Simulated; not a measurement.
# Mg4Tl2Li2, a composed functional: a self-consistent calculation at fixed positions

Program: an electronic-structure code (development build), plane waves with its own PAW datasets. The cell is strained, with displaced atoms. It was generated, and needn't be a real material.

## Input

Lengths are in Å, energies in eV and positions fractional. Keys for the starting density, mixing and convergence are left out.

```yaml
crystal:
  lattice:
    - [-3.380584, -0.029022, 3.479656]
    - [3.412748, 0.00055, 3.51182]
    - [0.029572, 6.860678, -0.028472]
  atoms:
    - { symbol: Mg, position: [0.000905, 0.497836, 0.255038] }
    - { symbol: Mg, position: [0.491496, 0.001806, 0.760882] }
    - { symbol: Mg, position: [9.8e-05, 0.490729, 0.740149] }
    - { symbol: Mg, position: [0.505311, 0.001035, 0.256023] }
    - { symbol: Tl, position: [0.983819, 0.999342, 0.008245] }
    - { symbol: Tl, position: [0.503907, 0.49644, 0.494625] }
    - { symbol: Li, position: [0.998389, 0.983813, 0.494932] }
    - { symbol: Li, position: [0.503206, 0.501622, 0.988799] }
kpoints:
  mp_grid: { grid: [2, 2, 2], shift: [0, 0, 0] }
magnetization:
  spin_polarized: false
scf:
  occupations: { method: fermi_dirac }
hamiltonian:
  pseudopotentials: { kind: paw }
  xc:
    exchange: hjs_pbesol
    correlation: pbesol
    exx: { coeff: 0.199, omega: 0.264 }
basis:
  ecutwfc: 420
```

## Result

The hybrid ran on the mesh above. Its free energy and density were then corrected to a 4×4×3 mesh, by adding the change that a PBEsol run showed between the two meshes.

- Free energy: -30725.8682 eV per cell, -3840.7335 eV per atom (its zero depends on the PAW datasets)
- Valence electrons: 72
- k-points at the start of the run: 8
- Spin: not polarised

Electrons near each atom are the smooth valence density's integral over a sphere (radii in Å: Mg 1.40, Tl 1.40, Li 1.40). The spheres may overlap, only waves up to 11 Å⁻¹ are summed, and the values aren't ionic charges.

| Atom | Electrons |
|---|---|
| Mg 1 | 8.89 |
| Mg 2 | 8.87 |
| Mg 3 | 8.87 |
| Mg 4 | 8.89 |
| Tl 5 | 11.46 |
| Tl 6 | 11.47 |
| Li 7 | 2.61 |
| Li 8 | 2.59 |

Long-wave Fourier components of the smooth valence density, as its integral over the cell times exp(-iG·r), in electrons:

| h k l | d, Å | Re | Im |
|---|---|---|---|
| 0 0 1 | 6.860 | -0.58 | -0.91 |
| 0 1 0 | 4.895 | 0.01 | -0.68 |
| 1 0 0 | 4.849 | -0.03 | 1.12 |
| 0 1 1 | 3.986 | 15.1 | -0.31 |
| 0 1 -1 | 3.984 | 14.3 | 0.44 |
| 1 0 -1 | 3.982 | 11.9 | 1.05 |
| 1 0 1 | 3.938 | 13.2 | 0.30 |
| 1 1 0 | 3.495 | -10.0 | 0.49 |
| 0 0 2 | 3.430 | -10.0 | 1.27 |
| 1 -1 0 | 3.397 | -10.2 | 0.49 |
| 1 1 -1 | 3.125 | -0.58 | 1.02 |
| 1 1 1 | 3.104 | 1.41 | -0.01 |
| 1 -1 -1 | 3.054 | 0.03 | 1.59 |
| 1 -1 1 | 3.033 | 0.81 | 0.61 |

This state isn't known to be the ground state.
